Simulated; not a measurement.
# Sr2Ni3IrP8, r2SCAN: a self-consistent calculation at fixed positions

Program: an electronic-structure code (development build), plane waves with its own PAW datasets. The cell is a crystal's, with a point defect. It was generated, and needn't be a real material.

## Input

Lengths are in Å, energies in eV and positions fractional. Keys for the starting density, mixing and convergence are left out.

```yaml
crystal:
  lattice:
    - [-5.355604, 0.063851, 0.054735]
    - [2.577891, -0.044787, 9.64633]
    - [2.619028, 4.936165, -0.033853]
  atoms:
    - { symbol: Sr, position: [0.628343, 0.263676, 0.236177] }
    - { symbol: Sr, position: [0.36867, 0.729943, 0.78196] }
    - { symbol: Ni, position: [0.033295, 0.997246, 0.196936] }
    - { symbol: Ni, position: [0.240438, 0.455124, 0.289615] }
    - { symbol: Ir, position: [0.065544, 0.960982, 0.80264] }
    - { symbol: Ni, position: [0.717583, 0.487033, 0.743076] }
    - { symbol: P, position: [0.360518, 0.145673, 0.671398] }
    - { symbol: P, position: [0.808285, 0.114938, 0.860933] }
    - { symbol: P, position: [0.062652, 0.360108, 0.841167] }
    - { symbol: P, position: [0.334006, 0.356263, 0.643586] }
    - { symbol: P, position: [0.674839, 0.867469, 0.314813] }
    - { symbol: P, position: [0.15628, 0.853305, 0.155331] }
    - { symbol: P, position: [0.96368, 0.636536, 0.202615] }
    - { symbol: P, position: [0.681707, 0.66936, 0.311514] }
kpoints:
  mp_grid: { grid: [4, 2, 4], shift: [0.5, 0.0, 0.0] }
magnetization:
  spin_polarized: false
scf:
  occupations: { method: fermi_dirac }
  lower_state_search: "off"
hamiltonian:
  pseudopotentials: { kind: paw }
  xc: r2scan
total_charge: 1
basis:
  ecutwfc: 500
```

## Result

- Free energy: -42681.9558 eV per cell, -3048.7111 eV per atom (its zero depends on the PAW datasets)
- Energy extrapolated to zero smearing: -42681.8495 eV per cell
- Valence electrons: 130
- k-points at the start of the run: 16
- Spin: not polarised

Electrons near each atom are the smooth valence density's integral over a sphere (radii in Å: Sr 1.40, Ni 1.38, Ir 1.40, P 1.39). The spheres may overlap, only waves up to 11 Å⁻¹ are summed, and the values aren't ionic charges.

| Atom | Electrons |
|---|---|
| Sr 1 | 7.99 |
| Sr 2 | 8.05 |
| Ni 3 | 18.58 |
| Ni 4 | 17.81 |
| Ir 5 | 16.35 |
| Ni 6 | 17.81 |
| P 7 | 4.87 |
| P 8 | 4.80 |
| P 9 | 4.64 |
| P 10 | 5.61 |
| P 11 | 4.84 |
| P 12 | 6.39 |
| P 13 | 4.99 |
| P 14 | 5.22 |

Long-wave Fourier components of the smooth valence density, as its integral over the cell times exp(-iG·r), in electrons:

| h k l | d, Å | Re | Im |
|---|---|---|---|
| 0 1 0 | 9.672 | -1.95 | -1.40 |
| 0 0 1 | 4.967 | 7.76 | -2.95 |
| 0 2 0 | 4.836 | 38.4 | 18.2 |
| 1 0 0 | 4.641 | 18.8 | -8.75 |
| 1 -1 0 | 4.604 | 26.3 | -11.7 |
| 1 0 -1 | 4.557 | 27.2 | 9.04 |
| 1 -1 -1 | 4.517 | -19.6 | 0.95 |
| 0 1 -1 | 4.424 | 16.5 | 7.06 |
| 0 1 1 | 4.413 | 12.4 | -0.64 |
| 1 1 0 | 3.861 | 28.1 | -2.39 |
| 1 1 -1 | 3.816 | -16.7 | -12.6 |
| 1 -2 0 | 3.799 | 18.0 | -11.5 |
| 1 -2 -1 | 3.746 | 33.8 | -1.22 |
| 0 2 -1 | 3.470 | 0.78 | 0.09 |

This state isn't known to be the ground state.
